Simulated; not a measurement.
# Ce4Sb4Au4Li, a composed functional: a self-consistent calculation at fixed positions

Program: an electronic-structure code (development build), plane waves with its own PAW datasets. The cell is a crystal's, with a point defect. It was generated, and needn't be a real material.

## Input

Lengths are in Å, energies in eV and positions fractional. Keys for the starting density, mixing and convergence are left out.

```yaml
crystal:
  lattice:
    - [4.579179, -0.046093, -0.018007]
    - [-2.329502, 3.905022, -0.017483]
    - [-0.064921, -0.110263, 16.682318]
  atoms:
    - { symbol: Ce, position: [0.986057, 0.991346, 0.003385] }
    - { symbol: Ce, position: [0.004244, 0.0057, 0.49838] }
    - { symbol: Sb, position: [0.325287, 0.66694, 0.113879] }
    - { symbol: Sb, position: [0.665785, 0.334649, 0.613009] }
    - { symbol: Sb, position: [0.334805, 0.660287, 0.387022] }
    - { symbol: Sb, position: [0.658038, 0.331468, 0.888335] }
    - { symbol: Au, position: [0.675887, 0.352662, 0.156689] }
    - { symbol: Au, position: [0.328326, 0.670893, 0.657698] }
    - { symbol: Au, position: [0.674924, 0.328967, 0.343268] }
    - { symbol: Au, position: [0.324933, 0.662619, 0.838872] }
    - { symbol: Ce, position: [0.001995, 0.993313, 0.251127] }
    - { symbol: Ce, position: [0.982362, 0.995582, 0.748048] }
    - { symbol: Li, position: [0.345014, 0.667367, 0.98238] }
kpoints:
  mp_grid: { grid: [5, 5, 1], shift: [0.0, 0.5, 0.5] }
magnetization:
  spin_polarized: false
scf:
  occupations: { method: fermi_dirac }
  lower_state_search: standard
hamiltonian:
  pseudopotentials: { kind: paw }
  xc: { exchange: r2scan, correlation: pbesol }
basis:
  ecutwfc: 500
```

## Result

- Free energy: -105357.2156 eV per cell, -8104.4012 eV per atom (its zero depends on the PAW datasets)
- Energy extrapolated to zero smearing: -105356.7572 eV per cell
- Valence electrons: 187
- k-points at the start of the run: 13
- Spin: not polarised

Electrons near each atom are the smooth valence density's integral over a sphere (radii in Å: Ce 1.40, Sb 1.40, Au 1.40, Li 1.40). The spheres may overlap, only waves up to 11 Å⁻¹ are summed, and the values aren't ionic charges.

| Atom | Electrons |
|---|---|
| Ce 1 | 9.46 |
| Ce 2 | 9.30 |
| Sb 3 | 13.44 |
| Sb 4 | 13.33 |
| Sb 5 | 13.34 |
| Sb 6 | 13.30 |
| Au 7 | 18.06 |
| Au 8 | 18.07 |
| Au 9 | 18.06 |
| Au 10 | 18.10 |
| Ce 11 | 9.34 |
| Ce 12 | 9.36 |
| Li 13 | 3.72 |

Long-wave Fourier components of the smooth valence density, as its integral over the cell times exp(-iG·r), in electrons:

| h k l | d, Å | Re | Im |
|---|---|---|---|
| 0 0 1 | 16.681 | 2.38 | 0.14 |
| 0 0 2 | 8.340 | -17.6 | -0.14 |
| 0 0 3 | 5.560 | 2.88 | -1.42 |
| 0 0 4 | 4.170 | -51.7 | 0.52 |
| 1 -1 0 | 3.979 | -25.5 | 1.63 |
| 1 0 0 | 3.909 | -22.9 | -1.11 |
| 0 1 0 | 3.881 | -26.4 | 2.98 |
| 1 -1 -1 | 3.871 | 16.9 | 1.58 |
| 1 -1 1 | 3.871 | -17.4 | 0.04 |
| 1 0 -1 | 3.817 | -18.2 | 0.08 |
| 1 0 1 | 3.794 | 16.3 | -2.50 |
| 0 1 -1 | 3.792 | 14.4 | 1.85 |
| 0 1 1 | 3.769 | -18.1 | 3.41 |
| 1 -1 -2 | 3.591 | 9.11 | 1.38 |

This state isn't known to be the ground state.
